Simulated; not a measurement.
# K2Sn2Ge2, r2SCAN: a self-consistent calculation at fixed positions

Program: an electronic-structure code (development build), plane waves with its own PAW datasets. The cell is a known structure type with other elements put in, at an estimated volume. It was generated, and needn't be a real material.

## Input

Lengths are in Å, energies in eV and positions fractional. Keys for the starting density, mixing and convergence are left out.

```yaml
crystal:
  lattice:
    - [2.109033, 3.652953, 0.0]
    - [-2.109033, 3.652953, 0.0]
    - [0.0, 0.0, 12.742441]
  atoms:
    - { symbol: K, position: [0.3333, 0.3334, 0.7018] }
    - { symbol: K, position: [0.6666, 0.6667, 0.2018] }
    - { symbol: Sn, position: [0.0, 0.0, 0.0] }
    - { symbol: Sn, position: [0.0, 0.0, 0.5] }
    - { symbol: Ge, position: [0.3333, 0.3334, 0.3923] }
    - { symbol: Ge, position: [0.6666, 0.6667, 0.8923] }
kpoints:
  mp_grid: { grid: [5, 5, 2], shift: [0.0, 0.0, 0.5] }
magnetization:
  spin_polarized: false
scf:
  occupations: { method: fermi_dirac }
  lower_state_search: "off"
hamiltonian:
  pseudopotentials: { kind: paw }
  xc: r2scan
basis:
  ecutwfc: 500
```

## Result

- Free energy: -23768.4683 eV per cell, -3961.4114 eV per atom (its zero depends on the PAW datasets)
- Energy extrapolated to zero smearing: -23768.3939 eV per cell
- Valence electrons: 74
- k-points at the start of the run: 15
- Spin: not polarised

Electrons near each atom are the smooth valence density's integral over a sphere (radii in Å: K 1.40, Sn 1.40, Ge 1.40). The spheres may overlap, only waves up to 11 Å⁻¹ are summed, and the values aren't ionic charges.

| Atom | Electrons |
|---|---|
| K 1 | 7.82 |
| K 2 | 7.82 |
| Sn 3 | 12.18 |
| Sn 4 | 12.18 |
| Ge 5 | 12.76 |
| Ge 6 | 12.76 |

Long-wave Fourier components of the smooth valence density, as its integral over the cell times exp(-iG·r), in electrons:

| h k l | d, Å | Re | Im |
|---|---|---|---|
| 0 0 2 | 6.371 | 17.3 | 16.2 |
| 1 1 0 | 3.653 | 2.41 | 0.00 |
| 0 1 0 | 3.653 | 2.40 | 0.01 |
| 1 0 0 | 3.653 | 2.40 | -0.01 |
| 1 1 1 | 3.511 | 1.98 | -17.2 |
| 1 1 -1 | 3.511 | -1.98 | -17.2 |
| 0 1 1 | 3.511 | -1.97 | 17.2 |
| 0 1 -1 | 3.511 | 1.98 | 17.2 |
| 1 0 1 | 3.511 | -1.98 | 17.2 |
| 1 0 -1 | 3.511 | 1.97 | 17.2 |
| 0 0 4 | 3.186 | 2.64 | 18.0 |
| 1 1 2 | 3.169 | 19.3 | -6.81 |
| 1 1 -2 | 3.169 | 19.3 | 6.81 |
| 0 1 2 | 3.169 | 19.3 | -6.81 |

This state isn't known to be the ground state.
